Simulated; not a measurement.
# SnNbRh, a composed functional: a self-consistent calculation at fixed positions

Program: an electronic-structure code (development build), plane waves with its own PAW datasets. The cell matches entry 1523921 of the Crystallography Open Database, at 1.010 times its volume per atom.

## Input

Lengths are in Å, energies in eV and positions fractional. Keys for the starting density, mixing and convergence are left out.

```yaml
crystal:
  lattice:
    - [0.0, 3.075906, 3.075906]
    - [3.075906, 0.0, 3.075906]
    - [3.075906, 3.075906, 0.0]
  atoms:
    - { symbol: Sn, position: [0.25, 0.25, 0.25] }
    - { symbol: Nb, position: [0.0, 0.0, 0.0] }
    - { symbol: Rh, position: [0.5, 0.5, 0.5] }
kpoints:
  mp_grid: { grid: [3, 3, 3], shift: [0, 0, 0] }
magnetization:
  spin_polarized: false
scf:
  occupations: { method: fermi_dirac }
hamiltonian:
  pseudopotentials: { kind: paw }
  xc:
    exchange: pbe
    correlation: pbe
    exx: [{ coeff: 0.322, omega: 0.511 }, { coeff: 0.039 }]
basis:
  ecutwfc: 420
```

## Result

The hybrid ran on the mesh above. Its free energy and density were then corrected to a 5×5×5 mesh, by adding the change that a PBE run showed between the two meshes.

- Free energy: -16988.7080 eV per cell, -5662.9027 eV per atom (its zero depends on the PAW datasets)
- Valence electrons: 44
- k-points at the start of the run: 4
- Spin: not polarised

Electrons near each atom are the smooth valence density's integral over a sphere (radii in Å: Sn 1.40, Nb 1.40, Rh 1.40). The spheres may overlap, only waves up to 11 Å⁻¹ are summed, and the values aren't ionic charges.

| Atom | Electrons |
|---|---|
| Sn 1 | 12.85 |
| Nb 2 | 11.25 |
| Rh 3 | 16.38 |

Long-wave Fourier components of the smooth valence density, as its integral over the cell times exp(-iG·r), in electrons:

| h k l | d, Å | Re | Im |
|---|---|---|---|
| 0 0 1 | 3.552 | -4.28 | -9.29 |
| 0 1 0 | 3.552 | -4.28 | -9.29 |
| 1 0 0 | 3.552 | -4.28 | -9.29 |
| 1 1 1 | 3.552 | -4.28 | 9.29 |
| 0 1 1 | 3.076 | 9.45 | 0.00 |
| 1 0 1 | 3.076 | 9.45 | 0.00 |
| 1 1 0 | 3.076 | 9.45 | 0.00 |
| 1 2 1 | 2.175 | 17.6 | 0.00 |
| 2 1 1 | 2.175 | 17.6 | 0.00 |
| 0 1 -1 | 2.175 | 17.6 | 0.00 |
| 1 0 -1 | 2.175 | 17.6 | 0.00 |
| 1 1 2 | 2.175 | 17.6 | 0.00 |
| 1 -1 0 | 2.175 | 17.6 | 0.00 |
| 0 1 2 | 1.855 | -2.65 | 4.60 |

This state isn't known to be the ground state.
